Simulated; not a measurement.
# O3PbTi, B3LYP: a self-consistent calculation at fixed positions

Program: an electronic-structure code (development build), plane waves with its own PAW datasets. The cell is strained, with displaced atoms. It was generated, and needn't be a real material.

## Input

Lengths are in Å, energies in eV and positions fractional. Keys for the starting density, mixing and convergence are left out.

```yaml
crystal:
  lattice:
    - [3.9575239, -0.03317853, 0.03632056]
    - [-0.03317853, 3.9321768, -0.01232572]
    - [0.03846878, -0.01305474, 4.23605393]
  atoms:
    - { symbol: O, position: [0.49923868, 0.99839176, 0.62961304] }
    - { symbol: O, position: [0.00506202, 0.5007452, 0.59996344] }
    - { symbol: O, position: [0.49708777, 0.49118863, 0.14288947] }
    - { symbol: Pb, position: [0.98895857, 0.01671892, 0.00479552] }
    - { symbol: Ti, position: [0.49274889, 0.50874715, 0.5407382], spin: 1.0 }
kpoints:
  mp_grid: { grid: [3, 3, 3], shift: [0, 0, 0] }
magnetization:
  spin_polarized: true
scf:
  occupations: { method: fermi_dirac }
hamiltonian:
  pseudopotentials: { kind: paw }
  xc: b3lyp
basis:
  ecutwfc: 420
```

## Result

The hybrid ran on the mesh above. Its free energy and density were then corrected to a 5×5×4 mesh, by adding the change that a BLYP run showed between the two meshes.

- Free energy: -16139.3014 eV per cell, -3227.8603 eV per atom (its zero depends on the PAW datasets)
- Valence electrons: 44
- k-points at the start of the run: 14
- Spin: collinear, with every site's spin moment under 0.01 μB

Electrons near each atom are the smooth valence density's integral over a sphere (radii in Å: O 0.95, Pb 1.40, Ti 1.40). The spheres may overlap, only waves up to 11 Å⁻¹ are summed, and the values aren't ionic charges.

| Atom | Electrons |
|---|---|
| O 1 | 5.74 |
| O 2 | 5.74 |
| O 3 | 5.78 |
| Pb 4 | 11.78 |
| Ti 5 | 12.15 |

Long-wave Fourier components of the smooth valence density, as the integral over the cell of the density times exp(-iG·r), in electrons:

| h k l | d, Å | Re | Im |
|---|---|---|---|
| 0 0 1 | 4.236 | -3.48 | 4.72 |
| 1 0 0 | 3.957 | -4.35 | -0.04 |
| 0 1 0 | 3.932 | -4.36 | -0.70 |
| 1 0 1 | 2.918 | 10.8 | 1.77 |
| 0 1 -1 | 2.890 | 12.0 | -3.43 |
| 0 1 1 | 2.873 | 11.2 | 0.81 |
| 1 0 -1 | 2.865 | 10.3 | 0.01 |
| 1 -1 0 | 2.812 | 9.20 | 1.88 |
| 1 1 0 | 2.766 | 9.18 | 0.11 |
| 1 -1 1 | 2.362 | 7.57 | -6.42 |
| 1 1 1 | 2.325 | 7.94 | -6.55 |
| 1 -1 -1 | 2.325 | 8.02 | 6.72 |
| 1 1 -1 | 2.307 | 7.49 | 6.41 |
| 0 0 2 | 2.118 | 9.23 | -12.5 |

This state isn't known to be the ground state. A hybrid can settle in a wrong state on a partly filled d or f shell, so these values are doubtful.
